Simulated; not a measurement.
# Pb2Ca6, r2SCAN: a self-consistent calculation at fixed positions

Program: an electronic-structure code (development build), plane waves with its own PAW datasets. The cell is a known structure type with other elements put in, then strained and with its atoms displaced. It was generated, and needn't be a real material.

## Input

Lengths are in Å, energies in eV and positions fractional. Keys for the starting density, mixing and convergence are left out.

```yaml
crystal:
  lattice:
    - [5.665524, 0.004373, 0.123634]
    - [0.004373, 5.678148, -0.043908]
    - [0.123634, -0.043908, 5.68966]
  atoms:
    - { symbol: Pb, position: [0.007563, 0.985377, 0.013183] }
    - { symbol: Pb, position: [0.522309, 0.531013, 0.511956] }
    - { symbol: Ca, position: [0.250062, 0.004288, 0.51039] }
    - { symbol: Ca, position: [0.497499, 0.747756, 0.979947] }
    - { symbol: Ca, position: [0.743125, 0.990629, 0.502844] }
    - { symbol: Ca, position: [0.488642, 0.24103, 0.002273] }
    - { symbol: Ca, position: [0.992628, 0.49647, 0.746412] }
    - { symbol: Ca, position: [0.981278, 0.509609, 0.251437] }
kpoints:
  mp_grid: { grid: [3, 3, 3], shift: [0.5, 0.5, 0.0] }
magnetization:
  spin_polarized: false
scf:
  occupations: { method: cold, width: 0.1299 }
  lower_state_search: "off"
hamiltonian:
  pseudopotentials: { kind: paw }
  xc: r2scan
basis:
  ecutwfc: 500
```

## Result

- Free energy: -34769.7526 eV per cell, -4346.2191 eV per atom (its zero depends on the PAW datasets)
- Energy extrapolated to zero smearing: -34769.7574 eV per cell
- Valence electrons: 88
- k-points at the start of the run: 14
- Spin: not polarised

Electrons near each atom are the smooth valence density's integral over a sphere (radii in Å: Pb 1.40, Ca 1.40). The spheres may overlap, only waves up to 11 Å⁻¹ are summed, and the values aren't ionic charges.

| Atom | Electrons |
|---|---|
| Pb 1 | 12.39 |
| Pb 2 | 12.43 |
| Ca 3 | 8.70 |
| Ca 4 | 8.74 |
| Ca 5 | 8.73 |
| Ca 6 | 8.68 |
| Ca 7 | 8.70 |
| Ca 8 | 8.71 |

Long-wave Fourier components of the smooth valence density, as its integral over the cell times exp(-iG·r), in electrons:

| h k l | d, Å | Re | Im |
|---|---|---|---|
| 0 0 1 | 5.685 | -0.32 | 1.51 |
| 0 1 0 | 5.678 | 0.55 | 3.93 |
| 1 0 0 | 5.662 | -0.33 | 1.70 |
| 1 0 1 | 4.102 | 6.45 | -4.82 |
| 0 1 -1 | 4.049 | 6.42 | -0.30 |
| 1 1 0 | 4.013 | 3.54 | -3.76 |
| 1 -1 0 | 4.005 | 6.00 | -2.22 |
| 0 1 1 | 3.986 | 5.40 | -2.22 |
| 1 0 -1 | 3.927 | 4.81 | -0.16 |
| 1 -1 1 | 3.340 | -1.68 | -1.83 |
| 1 1 1 | 3.310 | 2.27 | 3.01 |
| 1 1 -1 | 3.248 | -0.60 | 3.14 |
| 1 -1 -1 | 3.212 | 1.53 | -1.44 |
| 0 0 2 | 2.842 | 24.5 | -2.08 |

This state isn't known to be the ground state.
